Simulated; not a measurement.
# Au7Sn2Cs4, a composed functional: a self-consistent calculation at fixed positions

Program: an electronic-structure code (development build), plane waves with its own PAW datasets. The cell matches entry 6000426 of the Crystallography Open Database, at 1.032 times its volume per atom.

## Input

Lengths are in Å, energies in eV and positions fractional. Keys for the starting density, mixing and convergence are left out.

```yaml
crystal:
  lattice:
    - [3.4581312, 1.99655033, 9.84721555]
    - [-3.4581312, 1.99655033, 9.84721555]
    - [0.0, -3.99311077, 9.84721555]
  atoms:
    - { symbol: Au, position: [0.78747, 0.19537, 0.78747] }
    - { symbol: Au, position: [0.78747, 0.78747, 0.19537] }
    - { symbol: Au, position: [0.19537, 0.78747, 0.78747] }
    - { symbol: Au, position: [0.21253, 0.80463, 0.21253] }
    - { symbol: Au, position: [0.80463, 0.21253, 0.21253] }
    - { symbol: Au, position: [0.21253, 0.21253, 0.80463] }
    - { symbol: Au, position: [0.0, 0.0, 0.0] }
    - { symbol: Sn, position: [0.45008, 0.45008, 0.45008] }
    - { symbol: Sn, position: [0.54992, 0.54992, 0.54992] }
    - { symbol: Cs, position: [0.18684, 0.18684, 0.18684] }
    - { symbol: Cs, position: [0.81316, 0.81316, 0.81316] }
    - { symbol: Cs, position: [0.31482, 0.31482, 0.31482] }
    - { symbol: Cs, position: [0.68518, 0.68518, 0.68518] }
kpoints:
  mp_grid: { grid: [3, 3, 3], shift: [0.0, 0.0, 0.0] }
magnetization:
  spin_polarized: false
scf:
  occupations: { method: fermi_dirac }
  lower_state_search: "off"
hamiltonian:
  pseudopotentials: { kind: paw }
  xc:
    exchange: { pbe: { weight: 1.0, kappa: 0.651, mu: 0.1656 } }
    correlation: pbe
basis:
  ecutwfc: 420
```

## Result

- Free energy: -125823.8311 eV per cell, -9678.7562 eV per atom (its zero depends on the PAW datasets)
- Energy extrapolated to zero smearing: -125823.7790 eV per cell
- Valence electrons: 197
- k-points at the start of the run: 6
- Spin: not polarised

Electrons near each atom are the smooth valence density's integral over a sphere (radii in Å: Au 1.40, Sn 1.40, Cs 1.40). The spheres may overlap, only waves up to 11 Å⁻¹ are summed, and the values aren't ionic charges.

| Atom | Electrons |
|---|---|
| Au 1 | 17.84 |
| Au 2 | 17.84 |
| Au 3 | 17.84 |
| Au 4 | 17.84 |
| Au 5 | 17.84 |
| Au 6 | 17.84 |
| Au 7 | 17.84 |
| Sn 8 | 12.35 |
| Sn 9 | 12.35 |
| Cs 10 | 6.68 |
| Cs 11 | 6.68 |
| Cs 12 | 6.68 |
| Cs 13 | 6.68 |

Long-wave Fourier components of the smooth valence density, as its integral over the cell times exp(-iG·r), in electrons:

| h k l | d, Å | Re | Im |
|---|---|---|---|
| 1 1 1 | 9.847 | 16.6 | 0.00 |
| 0 1 0 | 5.870 | 20.5 | 0.00 |
| 0 0 1 | 5.870 | 20.5 | 0.00 |
| 1 0 0 | 5.870 | 20.5 | 0.00 |
| 0 1 1 | 5.551 | 53.9 | 0.00 |
| 1 0 1 | 5.551 | 53.9 | 0.00 |
| 1 1 0 | 5.551 | 53.9 | 0.00 |
| 2 2 2 | 4.924 | -65.7 | 0.00 |
| 1 2 1 | 4.652 | -6.22 | 0.00 |
| 1 1 2 | 4.652 | -6.22 | 0.00 |
| 2 1 1 | 4.652 | -6.22 | 0.00 |
| 1 2 2 | 4.206 | -0.52 | 0.00 |
| 2 1 2 | 4.206 | -0.52 | 0.00 |
| 2 2 1 | 4.206 | -0.52 | 0.00 |

This state isn't known to be the ground state.
